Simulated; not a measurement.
# As4Pa2, PBE: a self-consistent calculation at fixed positions

Program: an electronic-structure code (development build), plane waves with its own PAW datasets. The cell is disordered. It was generated, and needn't be a real material.

## Input

Lengths are in Å, energies in eV and positions fractional. Keys for the starting density, mixing and convergence are left out.

```yaml
crystal:
  lattice:
    - [5.060656, 1.360122, 0.088378]
    - [-0.82377, 5.142933, 0.028789]
    - [1.075971, 0.682561, 5.102491]
  atoms:
    - { symbol: As, position: [0.014316, 0.027663, 0.588775] }
    - { symbol: As, position: [0.795886, 0.734117, 0.333359] }
    - { symbol: As, position: [0.713256, 0.161014, 0.062497] }
    - { symbol: As, position: [0.108958, 0.283101, 0.160519] }
    - { symbol: Pa, position: [0.479166, 0.300098, 0.606141] }
    - { symbol: Pa, position: [0.363311, 0.763445, 0.054713] }
kpoints:
  mp_grid: { grid: [4, 4, 4], shift: [0.0, 0.0, 0.0] }
magnetization:
  spin_polarized: false
scf:
  occupations: { method: fermi_dirac }
  lower_state_search: "off"
hamiltonian:
  pseudopotentials: { kind: paw }
  xc: pbe
basis:
  ecutwfc: 420
```

## Result

- Free energy: -46720.4730 eV per cell, -7786.7455 eV per atom (its zero depends on the PAW datasets)
- Energy extrapolated to zero smearing: -46720.3019 eV per cell
- Valence electrons: 86
- k-points at the start of the run: 36
- Spin: not polarised

Electrons near each atom are the smooth valence density's integral over a sphere (radii in Å: As 1.40, Pa 1.40). The spheres may overlap, only waves up to 11 Å⁻¹ are summed, and the values aren't ionic charges.

| Atom | Electrons |
|---|---|
| As 1 | 14.15 |
| As 2 | 14.15 |
| As 3 | 14.30 |
| As 4 | 14.31 |
| Pa 5 | 9.74 |
| Pa 6 | 9.74 |

Long-wave Fourier components of the smooth valence density, as its integral over the cell times exp(-iG·r), in electrons:

| h k l | d, Å | Re | Im |
|---|---|---|---|
| 0 1 0 | 5.165 | 13.5 | -12.5 |
| 0 0 1 | 5.080 | 2.79 | -17.6 |
| 1 0 0 | 5.061 | 8.84 | 7.68 |
| 1 0 1 | 4.112 | -0.99 | -8.85 |
| 0 1 1 | 3.772 | 1.38 | -2.67 |
| 1 1 0 | 3.772 | 4.71 | 1.89 |
| 0 1 -1 | 3.487 | -5.96 | -13.4 |
| 1 -1 0 | 3.476 | 13.5 | 8.00 |
| 1 1 1 | 3.441 | -2.54 | 14.9 |
| 1 0 -1 | 3.220 | -14.0 | 3.35 |
| 1 -1 1 | 3.031 | -16.1 | 14.4 |
| 1 1 -1 | 2.735 | 3.94 | -17.3 |
| 1 -1 -1 | 2.730 | -30.3 | 14.1 |
| 0 2 0 | 2.582 | -18.6 | -6.85 |

This state isn't known to be the ground state.
